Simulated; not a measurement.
# Rb2Se6As2, r2SCAN: a self-consistent calculation at fixed positions

Program: an electronic-structure code (development build), plane waves with its own PAW datasets. The cell is a known structure type with other elements put in, at an estimated volume. It was generated, and needn't be a real material.

## Input

Lengths are in Å, energies in eV and positions fractional. Keys for the starting density, mixing and convergence are left out.

```yaml
crystal:
  lattice:
    - [6.941181, 0.0, 0.0]
    - [-3.47059, 6.011243, 0.0]
    - [0.0, -4.007491, 7.295968]
  atoms:
    - { symbol: Rb, position: [0.16788, 0.33576, 0.50364] }
    - { symbol: Rb, position: [0.83212, 0.66424, 0.49636] }
    - { symbol: Se, position: [0.41104, 0.15724, 0.24522] }
    - { symbol: Se, position: [0.08798, 0.49902, 0.24522] }
    - { symbol: Se, position: [0.7462, 0.83418, 0.24522] }
    - { symbol: Se, position: [0.58896, 0.84276, 0.75478] }
    - { symbol: Se, position: [0.91202, 0.50098, 0.75478] }
    - { symbol: Se, position: [0.2538, 0.16582, 0.75478] }
    - { symbol: As, position: [0.44516, 0.89032, 0.33548] }
    - { symbol: As, position: [0.55484, 0.10968, 0.66452] }
kpoints:
  mp_grid: { grid: [3, 4, 3], shift: [0.0, 0.5, 0.0] }
magnetization:
  spin_polarized: false
scf:
  occupations: { method: gaussian, width: 0.1759 }
  lower_state_search: "off"
hamiltonian:
  pseudopotentials: { kind: paw }
  xc: r2scan
basis:
  ecutwfc: 500
```

## Result

- Free energy: -49153.7167 eV per cell, -4915.3717 eV per atom (its zero depends on the PAW datasets)
- Energy extrapolated to zero smearing: -49153.6141 eV per cell
- Valence electrons: 144
- k-points at the start of the run: 18
- Spin: not polarised

Electrons near each atom are the smooth valence density's integral over a sphere (radii in Å: Rb 1.40, Se 1.40, As 1.40). The spheres may overlap, only waves up to 11 Å⁻¹ are summed, and the values aren't ionic charges.

| Atom | Electrons |
|---|---|
| Rb 1 | 7.63 |
| Rb 2 | 7.63 |
| Se 3 | 14.94 |
| Se 4 | 14.94 |
| Se 5 | 14.94 |
| Se 6 | 14.94 |
| Se 7 | 14.94 |
| Se 8 | 14.94 |
| As 9 | 14.20 |
| As 10 | 14.20 |

Long-wave Fourier components of the smooth valence density, as its integral over the cell times exp(-iG·r), in electrons:

| h k l | d, Å | Re | Im |
|---|---|---|---|
| 0 0 1 | 7.296 | -26.5 | 0.00 |
| 0 1 -1 | 5.797 | -18.3 | 0.00 |
| 1 0 0 | 5.797 | -18.3 | 0.00 |
| 1 -1 0 | 5.797 | -18.3 | 0.00 |
| 1 0 -1 | 5.269 | 14.3 | 0.00 |
| 1 -1 1 | 5.269 | 14.3 | 0.00 |
| 0 1 0 | 5.269 | 14.3 | 0.00 |
| 1 0 1 | 4.046 | -2.38 | 0.00 |
| 1 -1 -1 | 4.046 | -2.39 | 0.00 |
| 0 1 -2 | 4.046 | -2.39 | 0.00 |
| 0 0 2 | 3.648 | -72.5 | 0.00 |
| 0 1 1 | 3.539 | 9.26 | 0.00 |
| 1 0 -2 | 3.539 | 9.26 | 0.00 |
| 1 -1 2 | 3.539 | 9.26 | 0.00 |

This state isn't known to be the ground state.
